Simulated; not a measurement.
# Au4Fe4O12, r2SCAN: a self-consistent calculation at fixed positions

Program: an electronic-structure code (development build), plane waves with its own PAW datasets. The cell is a crystal's, with a point defect. It was generated, and needn't be a real material.

## Input

Lengths are in Å, energies in eV and positions fractional. Keys for the starting density, mixing and convergence are left out.

```yaml
crystal:
  lattice:
    - [3.726714, 3.718684, -3.730791]
    - [-3.722318, 3.681258, 3.697762]
    - [3.708831, -0.014317, 3.698592]
  atoms:
    - { symbol: Au, position: [0.249178, 0.24891, 0.507665] }
    - { symbol: Fe, position: [0.746445, 0.746908, 0.502567], spin: 4.0 }
    - { symbol: Fe, position: [0.499323, 0.997858, 0.003259], spin: -4.0 }
    - { symbol: Fe, position: [0.995337, 0.493428, 0.002067], spin: 4.0 }
    - { symbol: O, position: [0.370582, 0.123445, 0.254587] }
    - { symbol: O, position: [0.877824, 0.631652, 0.243476] }
    - { symbol: O, position: [0.135023, 0.369508, 0.753483] }
    - { symbol: O, position: [0.626568, 0.872609, 0.74528] }
    - { symbol: O, position: [0.379394, 0.13218, 0.745229] }
    - { symbol: O, position: [0.874547, 0.629149, 0.742643] }
    - { symbol: O, position: [0.122786, 0.364342, 0.254745] }
    - { symbol: O, position: [0.629812, 0.874783, 0.24815] }
    - { symbol: O, position: [0.007432, 0.001722, 0.510474] }
    - { symbol: O, position: [0.498345, 0.499134, 0.497315] }
    - { symbol: O, position: [0.755428, 0.251502, 0.999539] }
    - { symbol: O, position: [0.246506, 0.746137, 0.006993] }
    - { symbol: Au, position: [0.004264, 0.005233, 0.000368] }
    - { symbol: Au, position: [0.498011, 0.501992, 0.002645] }
    - { symbol: Au, position: [0.753099, 0.248717, 0.497712] }
    - { symbol: Fe, position: [0.242751, 0.748889, 0.507732], spin: -4.0 }
kpoints:
  mp_grid: { grid: [3, 3, 4], shift: [0.0, 0.5, 0.5] }
magnetization:
  spin_polarized: true
scf:
  occupations: { method: fermi_dirac }
hamiltonian:
  pseudopotentials: { kind: paw }
  xc: r2scan
total_charge: 1
basis:
  ecutwfc: 500
```

## Result

- Free energy: -77405.4597 eV per cell, -3870.2730 eV per atom (its zero depends on the PAW datasets)
- Energy extrapolated to zero smearing: -77405.2808 eV per cell
- Valence electrons: 211
- k-points at the start of the run: 18
- Spin: collinear

Electrons near each atom are the smooth valence density's integral over a sphere (radii in Å: Au 1.40, Fe 1.40, O 0.95). The spheres may overlap, only waves up to 11 Å⁻¹ are summed, and the values aren't ionic charges. The spin moments are the program's own, from other spheres that don't overlap.

| Atom | Electrons | Spin moment, μB |
|---|---|---|
| Au 1 | 20.09 | -0.21 |
| Fe 2 | 17.34 | -2.91 |
| Fe 3 | 16.92 | -3.13 |
| Fe 4 | 17.13 | -2.92 |
| O 5 | 5.77 | -0.25 |
| O 6 | 5.66 | -0.33 |
| O 7 | 5.84 | -0.22 |
| O 8 | 5.67 | -0.31 |
| O 9 | 5.81 | -0.23 |
| O 10 | 5.66 | -0.32 |
| O 11 | 5.78 | -0.24 |
| O 12 | 5.66 | -0.33 |
| O 13 | 5.80 | -0.23 |
| O 14 | 5.79 | -0.24 |
| O 15 | 5.68 | -0.32 |
| O 16 | 5.67 | -0.29 |
| Au 17 | 17.50 | -0.37 |
| Au 18 | 17.49 | -0.35 |
| Au 19 | 17.48 | -0.36 |
| Fe 20 | 14.41 | -3.90 |

Long-wave Fourier components of the smooth valence density, as its integral over the cell times exp(-iG·r), in electrons:

| h k l | d, Å | Re | Im |
|---|---|---|---|
| 1 0 0 | 6.073 | 1.05 | -0.34 |
| 0 1 0 | 6.032 | 0.16 | -5.45 |
| 1 -1 0 | 5.260 | 5.61 | 0.64 |
| 0 0 1 | 5.238 | -0.04 | 0.68 |
| 1 0 -1 | 3.972 | -1.23 | -0.43 |
| 0 1 -1 | 3.967 | -0.23 | 2.18 |
| 1 0 1 | 3.961 | 0.99 | -0.21 |
| 0 1 1 | 3.943 | -0.30 | 2.33 |
| 1 -1 1 | 3.717 | -16.8 | 2.50 |
| 1 -1 -1 | 3.706 | -16.9 | 0.00 |
| 1 1 0 | 3.700 | -16.7 | -1.85 |
| 2 -1 0 | 3.178 | -1.87 | -3.04 |
| 1 -2 0 | 3.160 | -1.54 | -0.44 |
| 2 0 0 | 3.036 | -0.22 | -0.95 |

This state isn't known to be the ground state.
